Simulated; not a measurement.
# SeFBi2O6Br2Sc2, a composed functional: a self-consistent calculation at fixed positions

Program: an electronic-structure code (development build), plane waves with its own PAW datasets. The cell is a stack of two films. It was generated, and needn't be a real material.

## Input

Lengths are in Å, energies in eV and positions fractional. Keys for the starting density, mixing and convergence are left out.

```yaml
crystal:
  lattice:
    - [3.882392, 0.001943, -0.000643]
    - [0.004425, 8.844926, 0.004652]
    - [-0.001224, 0.003887, 7.388763]
  atoms:
    - { symbol: Se, position: [0.615086, 0.166627, 0.371015] }
    - { symbol: F, position: [0.563585, 0.704618, 0.35926] }
    - { symbol: Bi, position: [0.054397, 0.894286, 0.108957] }
    - { symbol: Bi, position: [0.96999, 0.454074, 0.123383] }
    - { symbol: O, position: [0.535473, 0.035855, 0.135406] }
    - { symbol: O, position: [0.106217, 0.00889, 0.373393] }
    - { symbol: O, position: [0.576431, 0.348474, 0.113949] }
    - { symbol: O, position: [0.024937, 0.34952, 0.359235] }
    - { symbol: Br, position: [0.3821, 0.741151, 0.883975] }
    - { symbol: Br, position: [0.891505, 0.38173, 0.669279] }
    - { symbol: O, position: [0.981659, 0.056719, 0.62137] }
    - { symbol: O, position: [0.38588, 0.090663, 0.879032] }
    - { symbol: Sc, position: [0.38408, 0.961158, 0.628364] }
    - { symbol: Sc, position: [0.862361, 0.17731, 0.912568] }
kpoints:
  mp_grid: { grid: [5, 2, 3], shift: [0.5, 0.0, 0.0] }
magnetization:
  spin_polarized: false
scf:
  occupations: { method: fermi_dirac }
  lower_state_search: "off"
hamiltonian:
  pseudopotentials: { kind: paw }
  xc: { exchange: r2scan, correlation: pbe }
basis:
  ecutwfc: 500
```

## Result

- Free energy: -44377.6849 eV per cell, -3169.8346 eV per atom (its zero depends on the PAW datasets)
- Energy extrapolated to zero smearing: -44377.6178 eV per cell
- Valence electrons: 125
- k-points at the start of the run: 16
- Spin: not polarised

Electrons near each atom are the smooth valence density's integral over a sphere (radii in Å: Se 1.40, F 0.96, Bi 1.40, O 0.95, Br 1.40, Sc 1.40). The spheres may overlap, only waves up to 11 Å⁻¹ are summed, and the values aren't ionic charges.

| Atom | Electrons |
|---|---|
| Se 1 | 14.60 |
| F 2 | 6.63 |
| Bi 3 | 12.73 |
| Bi 4 | 13.38 |
| O 5 | 5.63 |
| O 6 | 5.60 |
| O 7 | 5.86 |
| O 8 | 5.62 |
| Br 9 | 6.30 |
| Br 10 | 6.12 |
| O 11 | 5.75 |
| O 12 | 5.73 |
| Sc 13 | 10.09 |
| Sc 14 | 9.69 |

Long-wave Fourier components of the smooth valence density, as its integral over the cell times exp(-iG·r), in electrons:

| h k l | d, Å | Re | Im |
|---|---|---|---|
| 0 1 0 | 8.845 | 27.4 | -22.8 |
| 0 0 1 | 7.389 | 8.44 | -20.6 |
| 0 1 1 | 5.673 | -9.74 | 9.66 |
| 0 1 -1 | 5.668 | -3.14 | -3.41 |
| 0 2 0 | 4.423 | 10.6 | 1.73 |
| 1 0 0 | 3.882 | 3.93 | 6.28 |
| 0 2 1 | 3.796 | 8.49 | 10.2 |
| 0 2 -1 | 3.793 | -5.58 | 8.54 |
| 0 0 2 | 3.694 | 0.98 | -0.78 |
| 1 1 0 | 3.556 | 7.20 | -13.7 |
| 1 -1 0 | 3.554 | -26.0 | -5.54 |
| 1 0 -1 | 3.437 | -0.13 | -0.03 |
| 1 0 1 | 3.436 | 16.3 | -1.49 |
| 0 1 2 | 3.410 | 12.3 | 3.16 |

This state isn't known to be the ground state.
